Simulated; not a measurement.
# Ho3S6Na3, r2SCAN: a self-consistent calculation at fixed positions

Program: an electronic-structure code (development build), plane waves with its own PAW datasets. The cell is a slab in vacuum. It was generated, and needn't be a real material.

## Input

Lengths are in Å, energies in eV and positions fractional. Keys for the starting density, mixing and convergence are left out.

```yaml
crystal:
  lattice:
    - [3.997466, 0.0, 0.0]
    - [-0.234159, -7.921009, 0.0]
    - [0.0, 0.0, 23.02866727]
  atoms:
    - { symbol: Ho, position: [0.744189, 0.114659, 0.36910516] }
    - { symbol: Ho, position: [0.207435, 0.353112, 0.49928313] }
    - { symbol: Ho, position: [0.659214, 0.559651, 0.6294629] }
    - { symbol: S, position: [0.238164, 0.360621, 0.37893033] }
    - { symbol: S, position: [0.696929, 0.574228, 0.51059974] }
    - { symbol: S, position: [0.200744, 0.822398, 0.63089484] }
    - { symbol: S, position: [0.241324, 0.875247, 0.37217282] }
    - { symbol: S, position: [0.680315, 0.120615, 0.49593684] }
    - { symbol: S, position: [0.215323, 0.325492, 0.62959275] }
    - { symbol: Na, position: [0.725834, 0.602365, 0.37840372] }
    - { symbol: Na, position: [0.234568, 0.842116, 0.50343015] }
    - { symbol: Na, position: [0.693453, 0.087161, 0.62542229] }
kpoints:
  mp_grid: { grid: [5, 3, 1], shift: [0.5, 0.5, 0.0] }
magnetization:
  spin_polarized: false
scf:
  occupations: { method: fermi_dirac }
  lower_state_search: standard
hamiltonian:
  pseudopotentials: { kind: paw }
  xc: r2scan
efield:
  axis: 3
  dipole_correction: true
  amplitude: 0.087
basis:
  ecutwfc: 500
```

## Result

- Free energy: -43905.3067 eV per cell, -3658.7756 eV per atom (its zero depends on the PAW datasets)
- Energy extrapolated to zero smearing: -43904.7786 eV per cell
- Valence electrons: 126
- k-points at the start of the run: 8
- Spin: not polarised

Electrons near each atom are the smooth valence density's integral over a sphere (radii in Å: Ho 1.40, S 1.32, Na 1.40). The spheres may overlap, only waves up to 11 Å⁻¹ are summed, and the values aren't ionic charges.

| Atom | Electrons |
|---|---|
| Ho 1 | 18.76 |
| Ho 2 | 18.85 |
| Ho 3 | 18.80 |
| S 4 | 5.38 |
| S 5 | 5.43 |
| S 6 | 5.24 |
| S 7 | 5.30 |
| S 8 | 5.36 |
| S 9 | 5.39 |
| Na 10 | 8.24 |
| Na 11 | 8.24 |
| Na 12 | 8.26 |

Long-wave Fourier components of the smooth valence density, as the integral over the cell of the density times exp(-iG·r), in electrons:

| h k l | d, Å | Re | Im |
|---|---|---|---|
| 0 0 1 | 23.029 | -99.3 | 0.66 |
| 0 0 2 | 11.514 | 37.4 | -0.65 |
| 0 1 0 | 7.921 | -10.5 | -14.8 |
| 0 0 3 | 7.676 | 18.9 | 0.06 |
| 0 1 1 | 7.490 | 1.62 | -1.26 |
| 0 1 -1 | 7.490 | 18.3 | 27.3 |
| 0 1 2 | 6.526 | 2.81 | 9.60 |
| 0 1 -2 | 6.526 | -19.4 | -27.6 |
| 0 0 4 | 5.757 | -35.9 | 0.37 |
| 0 1 3 | 5.512 | -0.86 | -5.32 |
| 0 1 -3 | 5.512 | 13.1 | 15.5 |
| 0 1 4 | 4.657 | -4.71 | -7.20 |
| 0 1 -4 | 4.657 | -3.68 | -0.04 |
| 0 0 5 | 4.606 | 9.61 | 0.07 |

This state isn't known to be the ground state. Spin polarisation was switched off, and a magnetic state may lie much lower.
